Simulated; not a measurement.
# STe, r2SCAN: a self-consistent calculation at fixed positions

Program: an electronic-structure code (development build), plane waves with its own PAW datasets. The system is an isolated atom, molecule or cluster in a periodic box.

## Input

Lengths are in Å, energies in eV and positions fractional. Keys for the starting density, mixing and convergence are left out.

```yaml
crystal:
  lattice:
    - [9.640076, 0.0, 0.0]
    - [0.0, 10.639299, 0.0]
    - [0.0, 0.0, 14.22788]
  atoms:
    - { symbol: S, position: [0.245192, 0.719325, 0.17963] }
    - { symbol: Te, position: [0.148458, 0.810496, 0.360286] }
kpoints:
  mp_grid: { grid: [1, 1, 1], shift: [0.0, 0.0, 0.0] }
magnetization:
  spin_polarized: false
scf:
  occupations: { method: gaussian, width: 0.0549 }
  lower_state_search: "off"
hamiltonian:
  pseudopotentials: { kind: paw }
  xc: r2scan
basis:
  ecutwfc: 500
```

## Result

- Free energy: -7896.5535 eV per cell, -3948.2767 eV per atom (its zero depends on the PAW datasets)
- Energy extrapolated to zero smearing: -7896.5225 eV per cell
- Valence electrons: 22
- k-points at the start of the run: 1
- Spin: not polarised

Electrons near each atom are the smooth valence density's integral over a sphere (radii in Å: S 1.32, Te 1.40). The spheres may overlap, only waves up to 11 Å⁻¹ are summed, and the values aren't ionic charges.

| Atom | Electrons |
|---|---|
| S 1 | 4.78 |
| Te 2 | 13.76 |

Long-wave Fourier components of the smooth valence density, as its integral over the cell times exp(-iG·r), in electrons:

| h k l | d, Å | Re | Im |
|---|---|---|---|
| 0 0 1 | 14.228 | -7.32 | -17.2 |
| 0 1 0 | 10.639 | 4.49 | 19.6 |
| 1 0 0 | 9.640 | 9.03 | -17.6 |
| 0 1 1 | 8.521 | 11.5 | -9.64 |
| 0 1 -1 | 8.521 | -19.2 | -3.15 |
| 1 0 1 | 7.981 | -19.2 | -1.65 |
| 1 0 -1 | 7.981 | 8.46 | 12.0 |
| 1 1 0 | 7.144 | 18.7 | 4.75 |
| 1 -1 0 | 7.144 | -12.6 | -11.2 |
| 0 0 2 | 7.114 | -6.04 | 9.93 |
| 1 1 1 | 6.384 | -2.73 | -16.4 |
| 1 1 -1 | 6.384 | -10.1 | 12.9 |
| 1 -1 1 | 6.384 | -5.76 | 17.8 |
| 1 -1 -1 | 6.384 | 10.9 | -2.30 |

This state isn't known to be the ground state.
